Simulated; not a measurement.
# O4Li3Ge, r2SCAN: a self-consistent calculation at fixed positions

Program: an electronic-structure code (development build), plane waves with its own PAW datasets. The cell is a known structure type with other elements put in, then strained and with its atoms displaced. It was generated, and needn't be a real material.

## Input

Lengths are in Å, energies in eV and positions fractional. Keys for the starting density, mixing and convergence are left out.

```yaml
crystal:
  lattice:
    - [-2.364814, 2.432164, 3.085426]
    - [2.402686, -2.328214, 3.033917]
    - [2.387301, 2.350702, -3.004394]
  atoms:
    - { symbol: O, position: [0.345276, 0.34991, 0.39131] }
    - { symbol: O, position: [0.664127, 0.065759, 0.017255] }
    - { symbol: O, position: [0.9673, 0.945889, 0.616815] }
    - { symbol: O, position: [0.025615, 0.636946, 0.967465] }
    - { symbol: Li, position: [0.516753, 0.488299, 0.015524] }
    - { symbol: Ge, position: [0.031956, 0.015469, 0.031521] }
    - { symbol: Li, position: [0.754614, 0.253275, 0.508196] }
    - { symbol: Li, position: [0.249571, 0.745984, 0.509634] }
kpoints:
  mp_grid: { grid: [5, 5, 5], shift: [0.0, 0.0, 0.0] }
magnetization:
  spin_polarized: false
scf:
  occupations: { method: fermi_dirac }
  lower_state_search: "off"
hamiltonian:
  pseudopotentials: { kind: paw }
  xc: r2scan
basis:
  ecutwfc: 500
```

## Result

- Free energy: -7194.0518 eV per cell, -899.2565 eV per atom (its zero depends on the PAW datasets)
- Energy extrapolated to zero smearing: -7193.9539 eV per cell
- Valence electrons: 47
- k-points at the start of the run: 63
- Spin: not polarised

Electrons near each atom are the smooth valence density's integral over a sphere (radii in Å: O 0.95, Li 1.40, Ge 1.40). The spheres may overlap, only waves up to 11 Å⁻¹ are summed, and the values aren't ionic charges.

| Atom | Electrons |
|---|---|
| O 1 | 6.02 |
| O 2 | 5.81 |
| O 3 | 5.88 |
| O 4 | 5.91 |
| Li 5 | 2.76 |
| Ge 6 | 17.27 |
| Li 7 | 4.88 |
| Li 8 | 4.57 |

Long-wave Fourier components of the smooth valence density, as its integral over the cell times exp(-iG·r), in electrons:

| h k l | d, Å | Re | Im |
|---|---|---|---|
| 1 0 0 | 3.830 | 13.0 | -1.51 |
| 0 1 0 | 3.793 | 11.5 | -1.82 |
| 1 0 -1 | 3.749 | 12.0 | -0.43 |
| 0 1 -1 | 3.706 | 13.5 | 0.47 |
| 0 0 1 | 3.399 | 10.0 | -1.31 |
| 1 -1 0 | 3.368 | 9.93 | -2.17 |
| 1 1 -1 | 3.058 | 2.03 | -0.97 |
| 1 -1 -1 | 2.395 | 0.46 | 1.01 |
| 1 -1 1 | 2.390 | 2.36 | -3.25 |
| 1 1 0 | 2.311 | 12.2 | 9.70 |
| 2 0 -1 | 2.282 | 12.0 | -13.7 |
| 0 2 -1 | 2.247 | 12.4 | -12.0 |
| 1 1 -2 | 2.237 | 12.6 | 13.3 |
| 1 0 1 | 2.049 | 4.23 | 5.21 |

This state isn't known to be the ground state.
